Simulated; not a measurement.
# Pd2LaAl3, HSE06: a self-consistent calculation at fixed positions

Program: an electronic-structure code (development build), plane waves with its own PAW datasets. The cell is strained, with displaced atoms. It was generated, and needn't be a real material.

## Input

Lengths are in Å, energies in eV and positions fractional. Keys for the starting density, mixing and convergence are left out.

```yaml
crystal:
  lattice:
    - [5.523807, -0.062009, -0.02989]
    - [-2.815605, 4.586154, -0.075276]
    - [-0.022936, -0.079941, 4.112012]
  atoms:
    - { symbol: Pd, position: [0.326302, 0.661898, 0.99558], spin: 1.0 }
    - { symbol: Pd, position: [0.632079, 0.27304, 0.989194], spin: 1.0 }
    - { symbol: La, position: [0.034086, 0.030414, 0.028396], spin: 0.0 }
    - { symbol: Al, position: [0.520176, 0.973248, 0.531263], spin: 0.0 }
    - { symbol: Al, position: [0.504627, 0.480963, 0.453854], spin: 0.0 }
    - { symbol: Al, position: [0.997128, 0.472691, 0.491636], spin: 0.0 }
kpoints:
  mp_grid: { grid: [2, 2, 3], shift: [0, 0, 0] }
magnetization:
  spin_polarized: true
scf:
  occupations: { method: gaussian, width: 0.2745 }
hamiltonian:
  pseudopotentials: { kind: paw }
  xc: hse06
basis:
  ecutwfc: 420
```

## Result

The hybrid ran on the mesh above. Its free energy and density were then corrected to a 4×4×5 mesh, by adding the change that a PBE run showed between the two meshes.

- Free energy: -21823.3146 eV per cell, -3637.2191 eV per atom (its zero depends on the PAW datasets)
- Valence electrons: 56
- k-points at the start of the run: 8
- Spin: collinear, with every site's spin moment under 0.01 μB

Electrons near each atom are the smooth valence density's integral over a sphere (radii in Å: Pd 1.40, La 1.40, Al 1.40). The spheres may overlap, only waves up to 11 Å⁻¹ are summed, and the values aren't ionic charges.

| Atom | Electrons |
|---|---|
| Pd 1 | 17.67 |
| Pd 2 | 17.69 |
| La 3 | 8.29 |
| Al 4 | 2.64 |
| Al 5 | 2.36 |
| Al 6 | 2.36 |

Long-wave Fourier components of the smooth valence density, as the integral over the cell of the density times exp(-iG·r), in electrons:

| h k l | d, Å | Re | Im |
|---|---|---|---|
| 1 -1 0 | 4.771 | -11.7 | 1.62 |
| 1 0 0 | 4.673 | -11.7 | -3.44 |
| 0 1 0 | 4.552 | -4.71 | -3.55 |
| 0 0 1 | 4.109 | 30.6 | 0.09 |
| 1 0 -1 | 3.133 | -8.55 | -1.43 |
| 1 -1 1 | 3.130 | -8.73 | -1.00 |
| 0 1 -1 | 3.112 | -3.74 | -1.67 |
| 1 -1 -1 | 3.098 | -9.29 | 2.41 |
| 1 0 1 | 3.041 | -9.48 | -4.12 |
| 0 1 1 | 2.992 | -3.21 | -2.93 |
| 2 -1 0 | 2.761 | 24.6 | 0.44 |
| 1 -2 0 | 2.686 | 22.5 | -4.99 |
| 1 1 0 | 2.634 | 21.5 | 5.41 |
| 2 -2 0 | 2.386 | -3.76 | 0.76 |

This state isn't known to be the ground state.
